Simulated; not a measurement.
# O8Er4Li4, r2SCAN: a self-consistent calculation at fixed positions

Program: an electronic-structure code (development build), plane waves with its own PAW datasets. The cell is disordered. It was generated, and needn't be a real material.

## Input

Lengths are in Å, energies in eV and positions fractional. Keys for the starting density, mixing and convergence are left out.

```yaml
crystal:
  lattice:
    - [5.681492, 0.843719, 0.755439]
    - [0.906289, 5.611296, -0.255305]
    - [-0.129089, 0.966606, 6.747271]
  atoms:
    - { symbol: O, position: [0.469471, 0.173764, 0.520187] }
    - { symbol: O, position: [0.373321, 0.431682, 0.687624] }
    - { symbol: O, position: [0.093366, 0.382097, 0.624104] }
    - { symbol: O, position: [0.565251, 0.572623, 0.559783] }
    - { symbol: O, position: [0.225055, 0.694396, 0.046584] }
    - { symbol: O, position: [0.805325, 0.374296, 0.651757] }
    - { symbol: O, position: [0.973862, 0.76393, 0.206481] }
    - { symbol: O, position: [0.787479, 0.374051, 0.408242] }
    - { symbol: Er, position: [0.204656, 0.337925, 0.26417] }
    - { symbol: Er, position: [0.186832, 0.937161, 0.63639] }
    - { symbol: Er, position: [0.639614, 0.06229, 0.831897] }
    - { symbol: Er, position: [0.517587, 0.776303, 0.234704] }
    - { symbol: Li, position: [0.5402, 0.605803, 0.858294] }
    - { symbol: Li, position: [0.799866, 0.325527, 0.086381] }
    - { symbol: Li, position: [0.985597, 0.595083, 0.864689] }
    - { symbol: Li, position: [0.869738, 0.694108, 0.500041] }
kpoints:
  mp_grid: { grid: [3, 4, 3], shift: [0.0, 0.0, 0.0] }
magnetization:
  spin_polarized: false
scf:
  occupations: { method: fermi_dirac, width: 0.0184 }
  lower_state_search: standard
hamiltonian:
  pseudopotentials: { kind: paw }
  xc: r2scan
basis:
  ecutwfc: 500
```

## Result

- Free energy: -53739.4459 eV per cell, -3358.7154 eV per atom (its zero depends on the PAW datasets)
- Energy extrapolated to zero smearing: -53739.3912 eV per cell
- Valence electrons: 148
- k-points at the start of the run: 19
- Spin: not polarised

Electrons near each atom are the smooth valence density's integral over a sphere (radii in Å: O 0.95, Er 1.40, Li 1.40). The spheres may overlap, only waves up to 11 Å⁻¹ are summed, and the values aren't ionic charges.

| Atom | Electrons |
|---|---|
| O 1 | 5.55 |
| O 2 | 5.53 |
| O 3 | 5.59 |
| O 4 | 5.64 |
| O 5 | 5.56 |
| O 6 | 5.61 |
| O 7 | 5.53 |
| O 8 | 5.59 |
| Er 9 | 20.05 |
| Er 10 | 20.06 |
| Er 11 | 20.11 |
| Er 12 | 20.08 |
| Li 13 | 3.44 |
| Li 14 | 2.76 |
| Li 15 | 3.03 |
| Li 16 | 3.38 |

Long-wave Fourier components of the smooth valence density, as its integral over the cell times exp(-iG·r), in electrons:

| h k l | d, Å | Re | Im |
|---|---|---|---|
| 0 0 1 | 6.748 | -18.2 | 1.79 |
| 1 0 0 | 5.504 | -16.2 | -13.8 |
| 0 1 0 | 5.429 | 1.65 | 0.00 |
| 1 1 0 | 4.573 | -10.1 | -6.40 |
| 1 0 1 | 4.513 | -16.1 | 10.9 |
| 0 1 1 | 4.353 | 17.4 | 31.5 |
| 0 1 -1 | 4.117 | -5.56 | -10.2 |
| 1 1 1 | 4.056 | -15.9 | 42.4 |
| 1 0 -1 | 4.054 | 5.67 | 9.69 |
| 1 1 -1 | 3.563 | 9.91 | -2.94 |
| 1 -1 0 | 3.409 | -10.2 | 10.2 |
| 0 0 2 | 3.374 | -33.7 | -17.4 |
| 1 -1 1 | 3.083 | 11.6 | 2.00 |
| 1 0 2 | 3.028 | -18.0 | -2.39 |

This state isn't known to be the ground state.
